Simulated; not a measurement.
# F8Ir2Ba2, a composed functional: a self-consistent calculation at fixed positions

Program: an electronic-structure code (development build), plane waves with its own PAW datasets. The cell is a known structure type with other elements put in, at an estimated volume. It was generated, and needn't be a real material.

## Input

Lengths are in Å, energies in eV and positions fractional. Keys for the starting density, mixing and convergence are left out.

```yaml
crystal:
  lattice:
    - [-5.872676, 0.0, 0.0]
    - [0.0, 0.0, 4.225148]
    - [0.0, 7.339967, 2.112574]
  atoms:
    - { symbol: F, position: [0.6793, 0.5282, 0.9436] }
    - { symbol: F, position: [0.1793, 0.4718, 0.0564] }
    - { symbol: Ir, position: [0.0, 0.58726, 0.82548] }
    - { symbol: Ir, position: [0.5, 0.41274, 0.17452] }
    - { symbol: F, position: [0.9888, 0.0794, 0.8412] }
    - { symbol: F, position: [0.4888, 0.9206, 0.1588] }
    - { symbol: F, position: [0.2729, 0.6664, 0.6672] }
    - { symbol: F, position: [0.7729, 0.3336, 0.3328] }
    - { symbol: F, position: [0.8019, 0.6982, 0.6036] }
    - { symbol: F, position: [0.3019, 0.3018, 0.3964] }
    - { symbol: Ba, position: [0.5395, 0.14784, 0.70432] }
    - { symbol: Ba, position: [0.0395, 0.85216, 0.29568] }
kpoints:
  mp_grid: { grid: [3, 5, 3], shift: [0.0, 0.5, 0.0] }
magnetization:
  spin_polarized: false
scf:
  occupations: { method: fermi_dirac }
  lower_state_search: "off"
hamiltonian:
  pseudopotentials: { kind: paw }
  xc: { exchange: { rpw86: 0.47, b88: 0.53 }, correlation: pbe }
basis:
  ecutwfc: 420
```

## Result

- Free energy: -42463.3560 eV per cell, -3538.6130 eV per atom (its zero depends on the PAW datasets)
- Energy extrapolated to zero smearing: -42463.3011 eV per cell
- Valence electrons: 110
- k-points at the start of the run: 16
- Spin: not polarised

Electrons near each atom are the smooth valence density's integral over a sphere (radii in Å: F 0.96, Ir 1.40, Ba 1.40). The spheres may overlap, only waves up to 11 Å⁻¹ are summed, and the values aren't ionic charges.

| Atom | Electrons |
|---|---|
| F 1 | 6.78 |
| F 2 | 6.78 |
| Ir 3 | 16.29 |
| Ir 4 | 16.29 |
| F 5 | 6.73 |
| F 6 | 6.73 |
| F 7 | 6.76 |
| F 8 | 6.76 |
| F 9 | 6.76 |
| F 10 | 6.76 |
| Ba 11 | 7.34 |
| Ba 12 | 7.34 |

Long-wave Fourier components of the smooth valence density, as its integral over the cell times exp(-iG·r), in electrons:

| h k l | d, Å | Re | Im |
|---|---|---|---|
| 0 0 1 | 7.340 | 12.0 | 0.00 |
| 1 0 1 | 4.586 | -3.92 | 22.2 |
| 1 0 -1 | 4.586 | 3.92 | -22.2 |
| 0 1 0 | 4.060 | -26.2 | 0.00 |
| 0 1 1 | 4.060 | -26.2 | 0.00 |
| 0 0 2 | 3.670 | -20.3 | 0.00 |
| 1 1 0 | 3.340 | -0.30 | 13.4 |
| 1 1 1 | 3.340 | 0.30 | -13.4 |
| 1 -1 0 | 3.340 | 0.30 | -13.4 |
| 1 -1 -1 | 3.340 | -0.30 | 13.4 |
| 0 1 2 | 3.198 | 6.20 | 0.00 |
| 0 1 -1 | 3.198 | 6.20 | 0.00 |
| 1 0 2 | 3.112 | -5.67 | 25.7 |
| 1 0 -2 | 3.112 | 5.67 | -25.7 |

This state isn't known to be the ground state.
